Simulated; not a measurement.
# Sb2Be2Te2, a composed functional: a self-consistent calculation at fixed positions

Program: an electronic-structure code (development build), plane waves with its own PAW datasets. The cell is a known structure type with other elements put in, then strained and with its atoms displaced. It was generated, and needn't be a real material.

## Input

Lengths are in Å, energies in eV and positions fractional. Keys for the starting density, mixing and convergence are left out.

```yaml
crystal:
  lattice:
    - [4.325642, -0.039427, 0.009629]
    - [-2.196966, 3.85155, -0.101836]
    - [0.021656, -0.251961, 10.13256]
  atoms:
    - { symbol: Sb, position: [0.422872, 0.752609, 0.253955] }
    - { symbol: Sb, position: [0.700007, 0.338152, 0.760833] }
    - { symbol: Be, position: [0.389086, 0.668724, 0.757635] }
    - { symbol: Be, position: [0.576528, 0.330026, 0.280373] }
    - { symbol: Te, position: [0.971827, 0.976198, 0.000426] }
    - { symbol: Te, position: [0.035347, 0.091247, 0.528761] }
kpoints:
  mp_grid: { grid: [3, 3, 1], shift: [0, 0, 0] }
magnetization:
  spin_polarized: false
scf:
  occupations: { method: fermi_dirac }
hamiltonian:
  pseudopotentials: { kind: paw }
  xc:
    exchange: hjs_pbesol
    correlation: pbesol
    exx: { coeff: 0.187, omega: 0.174 }
basis:
  ecutwfc: 420
```

## Result

The hybrid ran on the mesh above. Its free energy and density were then corrected to a 5×5×2 mesh, by adding the change that a PBEsol run showed between the two meshes.

- Free energy: -26873.1747 eV per cell, -4478.8625 eV per atom (its zero depends on the PAW datasets)
- Valence electrons: 66
- k-points at the start of the run: 5
- Spin: not polarised

Electrons near each atom are the smooth valence density's integral over a sphere (radii in Å: Sb 1.40, Be 1.31, Te 1.40). The spheres may overlap, only waves up to 11 Å⁻¹ are summed, and the values aren't ionic charges.

| Atom | Electrons |
|---|---|
| Sb 1 | 13.06 |
| Sb 2 | 13.03 |
| Be 3 | 1.52 |
| Be 4 | 1.61 |
| Te 5 | 13.90 |
| Te 6 | 13.92 |

Long-wave Fourier components of the smooth valence density, as its integral over the cell times exp(-iG·r), in electrons:

| h k l | d, Å | Re | Im |
|---|---|---|---|
| 0 0 1 | 10.123 | 0.61 | 2.69 |
| 0 0 2 | 5.061 | -1.23 | -1.88 |
| 0 1 0 | 3.828 | 14.4 | -2.81 |
| 1 -1 0 | 3.795 | 9.72 | 5.36 |
| 1 0 0 | 3.737 | 8.05 | 4.38 |
| 0 1 -1 | 3.641 | -17.1 | 10.6 |
| 1 -1 1 | 3.587 | 14.9 | -3.97 |
| 1 0 -1 | 3.530 | 13.3 | -2.81 |
| 0 1 1 | 3.522 | 19.6 | 2.72 |
| 1 -1 -1 | 3.521 | -13.9 | -3.84 |
| 1 0 1 | 3.482 | -12.5 | 12.4 |
| 0 0 3 | 3.374 | 0.48 | 5.27 |
| 0 1 -2 | 3.129 | 23.3 | -1.25 |
| 1 -1 2 | 3.078 | 29.9 | -2.00 |

This state isn't known to be the ground state.
